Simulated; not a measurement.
# NbO3Be, PBE0: a self-consistent calculation at fixed positions

Program: an electronic-structure code (development build), plane waves with its own PAW datasets. The cell is a known structure type with other elements put in, at an estimated volume. It was generated, and needn't be a real material.

## Input

Lengths are in Å, energies in eV and positions fractional. Keys for the starting density, mixing and convergence are left out.

```yaml
crystal:
  lattice:
    - [3.450461, 0.0, 0.0]
    - [0.0, 3.450461, 0.0]
    - [0.0, 0.0, 3.450461]
  atoms:
    - { symbol: Nb, position: [0.0, 0.0, 0.0], spin: 1.0 }
    - { symbol: O, position: [0.5, 0.5, 0.0] }
    - { symbol: O, position: [0.0, 0.5, 0.5] }
    - { symbol: O, position: [0.5, 0.0, 0.5] }
    - { symbol: Be, position: [0.5, 0.5, 0.5] }
kpoints:
  mp_grid: { grid: [5, 5, 5], shift: [0, 0, 0] }
magnetization:
  spin_polarized: true
scf:
  occupations: { method: fermi_dirac, width: 0.0979 }
hamiltonian:
  pseudopotentials: { kind: paw }
  xc: pbe0
basis:
  ecutwfc: 420
```

## Result

- Free energy: -6349.6750 eV per cell, -1269.9350 eV per atom (its zero depends on the PAW datasets)
- Energy extrapolated to zero smearing: -6349.6733 eV per cell
- Valence electrons: 33
- k-points at the start of the run: 10
- Spin: collinear
- Total spin moment of the cell: about 1.0 μB

Electrons near each atom are the smooth valence density's integral over a sphere (radii in Å: Nb 1.40, O 0.95, Be 1.31). The spheres may overlap, only waves up to 11 Å⁻¹ are summed, and the values aren't ionic charges. The spin moments are the program's own, from other spheres that don't overlap.

| Atom | Electrons | Spin moment, μB |
|---|---|---|
| Nb 1 | 10.77 | 0.80 |
| O 2 | 5.80 | -0.06 |
| O 3 | 5.80 | -0.06 |
| O 4 | 5.80 | -0.06 |
| Be 5 | 4.75 | 0.00 |

Long-wave Fourier components of the smooth valence density, as its integral over the cell times exp(-iG·r), in electrons:

| h k l | d, Å | Re | Im |
|---|---|---|---|
| 0 0 1 | 3.450 | 1.90 | 0.00 |
| 0 1 0 | 3.450 | 1.90 | 0.00 |
| 1 0 0 | 3.450 | 1.90 | 0.00 |
| 0 1 1 | 2.440 | 1.54 | 0.00 |
| 0 1 -1 | 2.440 | 1.54 | 0.00 |
| 1 0 1 | 2.440 | 1.54 | 0.00 |
| 1 0 -1 | 2.440 | 1.54 | 0.00 |
| 1 1 0 | 2.440 | 1.54 | 0.00 |
| 1 -1 0 | 2.440 | 1.54 | 0.00 |
| 1 1 1 | 1.992 | 12.7 | 0.00 |
| 1 1 -1 | 1.992 | 12.7 | 0.00 |
| 1 -1 1 | 1.992 | 12.7 | 0.00 |
| 1 -1 -1 | 1.992 | 12.7 | 0.00 |
| 0 0 2 | 1.725 | 9.94 | 0.00 |

This state isn't known to be the ground state.
